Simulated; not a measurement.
# KHoSe2, PBE: a self-consistent calculation at fixed positions

Program: an electronic-structure code (development build), plane waves with its own PAW datasets. The cell is a known structure type with other elements put in, at an estimated volume. It was generated, and needn't be a real material.

## Input

Lengths are in Å, energies in eV and positions fractional. Keys for the starting density, mixing and convergence are left out.

```yaml
crystal:
  lattice:
    - [4.147062, 0.0, 0.0]
    - [-2.073531, 3.591462, 0.0]
    - [-2.073531, 1.197154, 7.542309]
  atoms:
    - { symbol: K, position: [0.0, 0.0, 0.0] }
    - { symbol: Ho, position: [0.5, 0.5, 0.5] }
    - { symbol: Se, position: [0.2343, 0.7657, 0.7029] }
    - { symbol: Se, position: [0.7657, 0.2343, 0.2971] }
kpoints:
  mp_grid: { grid: [5, 5, 3], shift: [0.5, 0.5, 0.0] }
magnetization:
  spin_polarized: false
scf:
  occupations: { method: fermi_dirac }
  lower_state_search: "off"
hamiltonian:
  pseudopotentials: { kind: paw }
  xc: pbe
basis:
  ecutwfc: 420
```

## Result

- Free energy: -23799.3008 eV per cell, -5949.8252 eV per atom (its zero depends on the PAW datasets)
- Energy extrapolated to zero smearing: -23798.9595 eV per cell
- Valence electrons: 62
- k-points at the start of the run: 24
- Spin: not polarised

Electrons near each atom are the smooth valence density's integral over a sphere (radii in Å: K 1.40, Ho 1.40, Se 1.40). The spheres may overlap, only waves up to 11 Å⁻¹ are summed, and the values aren't ionic charges.

| Atom | Electrons |
|---|---|
| K 1 | 7.85 |
| Ho 2 | 18.91 |
| Se 3 | 15.10 |
| Se 4 | 15.10 |

Long-wave Fourier components of the smooth valence density, as its integral over the cell times exp(-iG·r), in electrons:

| h k l | d, Å | Re | Im |
|---|---|---|---|
| 0 0 1 | 7.542 | -20.0 | 0.00 |
| 0 0 2 | 3.771 | 0.74 | 0.00 |
| 0 1 0 | 3.547 | -6.78 | 0.00 |
| 1 0 0 | 3.547 | -6.78 | 0.00 |
| 1 -1 -1 | 3.547 | -6.79 | 0.00 |
| 0 1 1 | 3.423 | -2.92 | 0.00 |
| 1 0 -1 | 3.423 | -2.92 | 0.00 |
| 1 -1 0 | 3.423 | -2.92 | 0.00 |
| 0 1 -1 | 3.032 | 39.1 | 0.00 |
| 1 0 1 | 3.032 | 39.1 | 0.00 |
| 1 -1 -2 | 3.032 | 39.1 | 0.00 |
| 0 1 2 | 2.813 | 1.70 | 0.00 |
| 1 0 -2 | 2.813 | 1.70 | 0.00 |
| 1 -1 1 | 2.813 | 1.70 | 0.00 |

This state isn't known to be the ground state.
